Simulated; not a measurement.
# EuS2, LDA: a self-consistent calculation at fixed positions

Program: an electronic-structure code (development build), plane waves with its own PAW datasets. The cell is a known structure type with other elements put in, at an estimated volume. It was generated, and needn't be a real material.

## Input

Lengths are in Å, energies in eV and positions fractional. Keys for the starting density, mixing and convergence are left out.

```yaml
crystal:
  lattice:
    - [0.0, 3.415873, 3.415873]
    - [3.415873, 0.0, 3.415873]
    - [3.415873, 3.415873, 0.0]
  atoms:
    - { symbol: Eu, position: [0.0, 0.0, 0.0] }
    - { symbol: S, position: [0.25, 0.25, 0.25] }
    - { symbol: S, position: [0.75, 0.75, 0.75] }
kpoints:
  mp_grid: { grid: [5, 5, 5], shift: [0.0, 0.0, 0.0] }
magnetization:
  spin_polarized: false
scf:
  occupations: { method: fermi_dirac, width: 0.022 }
  lower_state_search: "off"
hamiltonian:
  pseudopotentials: { kind: paw }
  xc: lda
basis:
  ecutwfc: 420
```

## Result

- Free energy: -10302.0978 eV per cell, -3434.0326 eV per atom (its zero depends on the PAW datasets)
- Energy extrapolated to zero smearing: -10302.0434 eV per cell
- Valence electrons: 29
- k-points at the start of the run: 10
- Spin: not polarised

Electrons near each atom are the smooth valence density's integral over a sphere (radii in Å: Eu 1.40, S 1.32). The spheres may overlap, only waves up to 11 Å⁻¹ are summed, and the values aren't ionic charges.

| Atom | Electrons |
|---|---|
| Eu 1 | 14.61 |
| S 2 | 5.13 |
| S 3 | 5.13 |

Long-wave Fourier components of the smooth valence density, as its integral over the cell times exp(-iG·r), in electrons:

| h k l | d, Å | Re | Im |
|---|---|---|---|
| 0 0 1 | 3.944 | 11.7 | 0.00 |
| 0 1 0 | 3.944 | 11.7 | 0.00 |
| 1 0 0 | 3.944 | 11.7 | 0.00 |
| 1 1 1 | 3.944 | 11.7 | 0.00 |
| 0 1 1 | 3.416 | 4.25 | 0.00 |
| 1 0 1 | 3.416 | 4.25 | 0.00 |
| 1 1 0 | 3.416 | 4.25 | 0.00 |
| 0 1 -1 | 2.415 | 10.8 | 0.00 |
| 1 0 -1 | 2.415 | 10.8 | 0.00 |
| 1 1 2 | 2.415 | 10.8 | 0.00 |
| 1 2 1 | 2.415 | 10.8 | 0.00 |
| 1 -1 0 | 2.415 | 10.8 | 0.00 |
| 2 1 1 | 2.415 | 10.8 | 0.00 |
| 0 1 2 | 2.060 | 6.12 | 0.00 |

This state isn't known to be the ground state.
